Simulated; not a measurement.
# Cr2F6, r2SCAN: a self-consistent calculation at fixed positions

Program: an electronic-structure code (development build), plane waves with its own PAW datasets. The cell is strained, with displaced atoms. It was generated, and needn't be a real material.

## Input

Lengths are in Å, energies in eV and positions fractional. Keys for the starting density, mixing and convergence are left out.

```yaml
crystal:
  lattice:
    - [2.466445, 4.207719, -0.029447]
    - [-2.459084, 4.203469, 0.134569]
    - [-0.14734, -2.750116, 4.287523]
  atoms:
    - { symbol: Cr, position: [0.054713, 0.99816, 0.04837] }
    - { symbol: Cr, position: [0.514754, 0.475943, 0.509661] }
    - { symbol: F, position: [0.827494, 0.634431, 0.696279] }
    - { symbol: F, position: [0.268193, 0.880253, 0.747765] }
    - { symbol: F, position: [0.655908, 0.222403, 0.76933] }
    - { symbol: F, position: [0.15921, 0.39414, 0.298759] }
    - { symbol: F, position: [0.755803, 0.138908, 0.223495] }
    - { symbol: F, position: [0.36458, 0.720668, 0.221494] }
kpoints:
  mp_grid: { grid: [5, 5, 4], shift: [0.5, 0.5, 0.0] }
magnetization:
  spin_polarized: true
scf:
  occupations: { method: fermi_dirac }
hamiltonian:
  pseudopotentials: { kind: paw }
  xc: r2scan
basis:
  ecutwfc: 500
```

## Result

- Free energy: -11628.5677 eV per cell, -1453.5710 eV per atom (its zero depends on the PAW datasets)
- Energy extrapolated to zero smearing: -11628.5677 eV per cell
- Valence electrons: 70
- k-points at the start of the run: 51
- Spin: collinear
- Total spin moment of the cell: about 6.0 μB

Electrons near each atom are the smooth valence density's integral over a sphere (radii in Å: Cr 1.40, F 0.96). The spheres may overlap, only waves up to 11 Å⁻¹ are summed, and the values aren't ionic charges. The spin moments are the program's own, from other spheres that don't overlap.

| Atom | Electrons | Spin moment, μB |
|---|---|---|
| Cr 1 | 15.10 | 2.08 |
| Cr 2 | 15.35 | 2.13 |
| F 3 | 6.84 | 0.06 |
| F 4 | 6.76 | 0.02 |
| F 5 | 6.82 | 0.04 |
| F 6 | 6.88 | 0.05 |
| F 7 | 6.83 | 0.04 |
| F 8 | 6.95 | 0.07 |

Long-wave Fourier components of the smooth valence density, as its integral over the cell times exp(-iG·r), in electrons:

| h k l | d, Å | Re | Im |
|---|---|---|---|
| 0 0 1 | 4.314 | -1.65 | -2.41 |
| 0 1 0 | 4.115 | -0.42 | -1.21 |
| 1 0 0 | 3.985 | -2.33 | -1.76 |
| 1 1 -1 | 3.970 | 1.33 | 0.99 |
| 1 0 -1 | 3.628 | 24.6 | 0.69 |
| 1 1 0 | 3.567 | 25.8 | -2.22 |
| 0 1 -1 | 3.437 | 26.9 | 0.99 |
| 0 1 1 | 2.664 | 15.4 | 0.46 |
| 1 1 -2 | 2.534 | 12.0 | 5.15 |
| 1 0 1 | 2.520 | 6.05 | -6.35 |
| 1 -1 0 | 2.459 | 2.81 | -2.49 |
| 2 1 -1 | 2.438 | 1.72 | -0.43 |
| 1 2 -1 | 2.432 | 3.30 | 1.02 |
| 1 0 -2 | 2.256 | -2.30 | 1.05 |

This state isn't known to be the ground state.
